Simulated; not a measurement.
# Cr2Se2, PBE: a self-consistent calculation at fixed positions

Program: an electronic-structure code (development build), plane waves with its own PAW datasets. The cell is a known structure type with other elements put in, at an estimated volume. It was generated, and needn't be a real material.

## Input

Lengths are in Å, energies in eV and positions fractional. Keys for the starting density, mixing and convergence are left out.

```yaml
crystal:
  lattice:
    - [5.34383451, 2.67191726, 2.67191726]
    - [2.67191726, 5.34383451, 2.67191726]
    - [2.67191726, 2.67191726, 5.34383451]
  atoms:
    - { symbol: Cr, position: [0.0, 0.0, 0.0], spin: 4.0 }
    - { symbol: Cr, position: [0.5, 0.5, 0.5], spin: 4.0 }
    - { symbol: Se, position: [0.25, 0.25, 0.25] }
    - { symbol: Se, position: [0.75, 0.75, 0.75] }
kpoints:
  mp_grid: { grid: [6, 6, 6], shift: [0.0, 0.0, 0.0] }
magnetization:
  spin_polarized: true
scf:
  occupations: { method: fermi_dirac }
hamiltonian:
  pseudopotentials: { kind: paw }
  xc: pbe
basis:
  ecutwfc: 420
```

## Result

- Free energy: -17694.7403 eV per cell, -4423.6851 eV per atom (its zero depends on the PAW datasets)
- Energy extrapolated to zero smearing: -17694.7076 eV per cell
- Valence electrons: 60
- k-points at the start of the run: 32
- Spin: collinear
- Total spin moment of the cell: about 7.9 μB

Electrons near each atom are the smooth valence density's integral over a sphere (radii in Å: Cr 1.40, Se 1.40). The spheres may overlap, only waves up to 11 Å⁻¹ are summed, and the values aren't ionic charges. The spin moments are the program's own, from other spheres that don't overlap.

| Atom | Electrons | Spin moment, μB |
|---|---|---|
| Cr 1 | 13.04 | 3.58 |
| Cr 2 | 13.04 | 3.58 |
| Se 3 | 15.18 | -0.06 |
| Se 4 | 15.18 | -0.06 |

Long-wave Fourier components of the smooth valence density, as the integral over the cell of the density times exp(-iG·r), in electrons:

| h k l | d, Å | Re | Im |
|---|---|---|---|
| 2 2 2 | 3.085 | -3.09 | 0.00 |
| 1 0 1 | 3.085 | -3.09 | 0.00 |
| 1 1 0 | 3.085 | -3.09 | 0.00 |
| 0 1 1 | 3.085 | -3.09 | 0.00 |
| 1 1 2 | 2.672 | 37.4 | 0.00 |
| 1 2 1 | 2.672 | 37.4 | 0.00 |
| 2 1 1 | 2.672 | 37.4 | 0.00 |
| 2 3 3 | 1.889 | 27.2 | 0.00 |
| 3 2 3 | 1.889 | 27.2 | 0.00 |
| 3 3 2 | 1.889 | 27.2 | 0.00 |
| 0 1 -1 | 1.889 | 27.2 | 0.00 |
| 1 0 -1 | 1.889 | 27.2 | 0.00 |
| 1 -1 0 | 1.889 | 27.2 | 0.00 |
| 3 3 4 | 1.611 | -1.98 | 0.00 |

This state isn't known to be the ground state.
